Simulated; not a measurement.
# Zr4Ga4Ge4, PBE with spin-orbit coupling: a self-consistent calculation at fixed positions

Program: an electronic-structure code (development build), plane waves with its own PAW datasets. The cell is a known structure type with other elements put in, then strained and with its atoms displaced. It was generated, and needn't be a real material.

## Input

Lengths are in Å, energies in eV and positions fractional. Keys for the starting density, mixing and convergence are left out.

```yaml
crystal:
  lattice:
    - [4.039875, 0.063535, 0.025348]
    - [-1.964915, 3.501152, -0.021514]
    - [0.103882, -0.041834, 15.740844]
  atoms:
    - { symbol: Zr, position: [0.014491, 0.030719, 0.241602] }
    - { symbol: Zr, position: [0.015004, 0.051056, 0.738985] }
    - { symbol: Ga, position: [0.231614, 0.608756, 0.151592] }
    - { symbol: Ga, position: [0.715102, 0.331334, 0.661454] }
    - { symbol: Ga, position: [0.328056, 0.715745, 0.351073] }
    - { symbol: Ga, position: [0.700439, 0.336326, 0.84719] }
    - { symbol: Ge, position: [0.34749, 0.664386, 0.618979] }
    - { symbol: Ge, position: [0.707196, 0.319763, 0.103798] }
    - { symbol: Ge, position: [0.370933, 0.664915, 0.892517] }
    - { symbol: Ge, position: [0.692359, 0.274578, 0.381332] }
    - { symbol: Zr, position: [0.908108, 0.005055, 0.017114] }
    - { symbol: Zr, position: [0.955579, 0.96239, 0.5003] }
kpoints:
  mp_grid: { grid: [5, 5, 2], shift: [0.0, 0.0, 0.0] }
magnetization:
  noncollinear: true
  spin_orbit: true
scf:
  occupations: { method: fermi_dirac }
hamiltonian:
  pseudopotentials: { kind: paw_fr }
  xc: pbe
basis:
  ecutwfc: 420
```

## Result

- Free energy: -49049.2454 eV per cell, -4087.4371 eV per atom (its zero depends on the PAW datasets)
- Energy extrapolated to zero smearing: -49049.1389 eV per cell
- Valence electrons: 156
- k-points at the start of the run: 26
- Spin: spinor wavefunctions, with every site's spin moment under 0.01 μB

Electrons near each atom are the smooth valence density's integral over a sphere (radii in Å: Zr 1.40, Ga 1.40, Ge 1.40). The spheres may overlap, only waves up to 11 Å⁻¹ are summed, and the values aren't ionic charges.

| Atom | Electrons |
|---|---|
| Zr 1 | 10.12 |
| Zr 2 | 10.22 |
| Ga 3 | 12.77 |
| Ga 4 | 12.64 |
| Ga 5 | 12.60 |
| Ga 6 | 12.37 |
| Ge 7 | 13.24 |
| Ge 8 | 13.72 |
| Ge 9 | 13.13 |
| Ge 10 | 13.41 |
| Zr 11 | 10.20 |
| Zr 12 | 9.90 |

Long-wave Fourier components of the smooth valence density, as its integral over the cell times exp(-iG·r), in electrons:

| h k l | d, Å | Re | Im |
|---|---|---|---|
| 0 0 1 | 15.740 | 1.63 | -0.35 |
| 0 0 2 | 7.870 | -8.92 | -4.15 |
| 0 0 3 | 5.247 | 5.33 | -6.09 |
| 0 0 4 | 3.935 | -42.6 | 1.74 |
| 1 0 0 | 3.554 | -1.91 | 8.86 |
| 0 1 0 | 3.532 | -9.26 | -5.27 |
| 1 0 1 | 3.473 | -5.76 | -3.65 |
| 1 0 -1 | 3.460 | 8.07 | 9.37 |
| 1 -1 0 | 3.459 | -26.5 | 13.6 |
| 0 1 -1 | 3.450 | -9.20 | 0.81 |
| 0 1 1 | 3.442 | -2.82 | -8.08 |
| 1 -1 1 | 3.388 | 1.82 | 7.95 |
| 1 -1 -1 | 3.369 | -0.99 | -3.59 |
| 1 0 2 | 3.250 | -3.09 | -5.05 |

This state isn't known to be the ground state.
